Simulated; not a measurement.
# B2Na2P4K4, a composed functional: a self-consistent calculation at fixed positions

Program: an electronic-structure code (development build), plane waves with its own PAW datasets. The cell matches entry 8103457 of the Crystallography Open Database, at 0.990 times its volume per atom.

## Input

Lengths are in Å, energies in eV and positions fractional. Keys for the starting density, mixing and convergence are left out.

```yaml
crystal:
  lattice:
    - [0.0, 4.9858, 0.0]
    - [6.258983, -2.4929, 0.0]
    - [-0.063549, 2.4929, -10.335438]
  atoms:
    - { symbol: B, position: [0.5, 0.0, 0.0] }
    - { symbol: Na, position: [0.29713, 0.46063, 0.86637] }
    - { symbol: Na, position: [0.70287, 0.53937, 0.13363] }
    - { symbol: P, position: [0.46684, 0.30779, 0.37411] }
    - { symbol: P, position: [0.53316, 0.69221, 0.62589] }
    - { symbol: K, position: [0.01732, 0.8547, 0.82006] }
    - { symbol: K, position: [0.98268, 0.1453, 0.17994] }
    - { symbol: B, position: [0.5, 0.5, 0.5] }
    - { symbol: P, position: [0.33593, 0.76023, 0.08837] }
    - { symbol: P, position: [0.66407, 0.23977, 0.91163] }
    - { symbol: K, position: [0.17723, 0.7629, 0.40844] }
    - { symbol: K, position: [0.82277, 0.2371, 0.59156] }
kpoints:
  mp_grid: { grid: [4, 3, 2], shift: [0.0, 0.5, 0.0] }
magnetization:
  spin_polarized: false
scf:
  occupations: { method: fermi_dirac, width: 0.0404 }
  lower_state_search: "off"
hamiltonian:
  pseudopotentials: { kind: paw }
  xc: { exchange: r2scan, correlation: pbesol }
basis:
  ecutwfc: 500
```

## Result

- Free energy: -12532.5092 eV per cell, -1044.3758 eV per atom (its zero depends on the PAW datasets)
- Energy extrapolated to zero smearing: -12532.5092 eV per cell
- Valence electrons: 80
- k-points at the start of the run: 14
- Spin: not polarised

Electrons near each atom are the smooth valence density's integral over a sphere (radii in Å: B 1.15, Na 1.40, P 1.39, K 1.40). The spheres may overlap, only waves up to 11 Å⁻¹ are summed, and the values aren't ionic charges.

| Atom | Electrons |
|---|---|
| B 1 | 3.08 |
| Na 2 | 8.28 |
| Na 3 | 8.28 |
| P 4 | 4.75 |
| P 5 | 4.75 |
| K 6 | 7.83 |
| K 7 | 7.83 |
| B 8 | 3.09 |
| P 9 | 4.77 |
| P 10 | 4.77 |
| K 11 | 7.84 |
| K 12 | 7.84 |

Long-wave Fourier components of the smooth valence density, as the integral over the cell of the density times exp(-iG·r), in electrons:

| h k l | d, Å | Re | Im |
|---|---|---|---|
| 0 0 1 | 10.335 | 5.94 | 0.00 |
| 0 1 0 | 6.259 | -7.84 | 0.00 |
| 0 1 -1 | 5.368 | 0.32 | 0.00 |
| 0 1 1 | 5.339 | -1.17 | 0.00 |
| 0 0 2 | 5.168 | 3.01 | 0.00 |
| 1 0 0 | 4.522 | 0.20 | 0.00 |
| 1 -1 1 | 4.522 | 0.20 | 0.00 |
| 1 0 1 | 4.518 | 0.93 | 0.00 |
| 1 -1 0 | 4.518 | 0.93 | 0.00 |
| 0 1 -2 | 3.997 | 1.57 | 0.00 |
| 0 1 2 | 3.973 | -6.90 | 0.00 |
| 1 0 -1 | 3.848 | -2.92 | 0.00 |
| 1 -1 2 | 3.848 | -2.92 | 0.00 |
| 1 0 2 | 3.840 | 11.8 | 0.00 |

This state isn't known to be the ground state.
